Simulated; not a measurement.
# Ru2Nb, a composed functional: a self-consistent calculation at fixed positions

Program: an electronic-structure code (development build), plane waves with its own PAW datasets. The cell is a known structure type with other elements put in, at an estimated volume. It was generated, and needn't be a real material.

## Input

Lengths are in Å, energies in eV and positions fractional. Keys for the starting density, mixing and convergence are left out.

```yaml
crystal:
  lattice:
    - [4.352686, 0.0, 0.0]
    - [-2.176343, 3.769539, 0.0]
    - [0.0, 0.0, 2.566486]
  atoms:
    - { symbol: Ru, position: [0.3333, 0.6667, 0.5] }
    - { symbol: Ru, position: [0.6666, 0.3333, 0.5] }
    - { symbol: Nb, position: [0.0, 0.0, 0.0] }
kpoints:
  mp_grid: { grid: [5, 5, 7], shift: [0.0, 0.0, 0.0] }
magnetization:
  spin_polarized: false
scf:
  occupations: { method: fermi_dirac }
  lower_state_search: "off"
hamiltonian:
  pseudopotentials: { kind: paw }
  xc: { exchange: { pbe: 0.12, b88: 0.88 }, correlation: lda }
basis:
  ecutwfc: 420
```

## Result

- Free energy: -16494.2198 eV per cell, -5498.0733 eV per atom (its zero depends on the PAW datasets)
- Energy extrapolated to zero smearing: -16494.1708 eV per cell
- Valence electrons: 45
- k-points at the start of the run: 36
- Spin: not polarised

Electrons near each atom are the smooth valence density's integral over a sphere (radii in Å: Ru 1.40, Nb 1.40). The spheres may overlap, only waves up to 11 Å⁻¹ are summed, and the values aren't ionic charges.

| Atom | Electrons |
|---|---|
| Ru 1 | 15.66 |
| Ru 2 | 15.66 |
| Nb 3 | 11.82 |

Long-wave Fourier components of the smooth valence density, as its integral over the cell times exp(-iG·r), in electrons:

| h k l | d, Å | Re | Im |
|---|---|---|---|
| 0 1 0 | 3.769 | -3.03 | 0.00 |
| 1 0 0 | 3.769 | -3.04 | 0.00 |
| 1 -1 0 | 3.769 | -3.04 | 0.00 |
| 0 0 1 | 2.567 | -10.9 | 0.00 |
| 1 1 0 | 2.176 | 17.7 | 0.00 |
| 1 -2 0 | 2.176 | 17.7 | 0.00 |
| 2 -1 0 | 2.176 | 17.7 | 0.01 |
| 0 1 1 | 2.122 | 10.5 | 0.00 |
| 0 1 -1 | 2.122 | 10.5 | 0.00 |
| 1 0 1 | 2.122 | 10.5 | 0.00 |
| 1 0 -1 | 2.122 | 10.5 | 0.00 |
| 1 -1 1 | 2.122 | 10.5 | 0.00 |
| 1 -1 -1 | 2.122 | 10.5 | 0.00 |
| 0 2 0 | 1.885 | -1.84 | 0.00 |

This state isn't known to be the ground state.
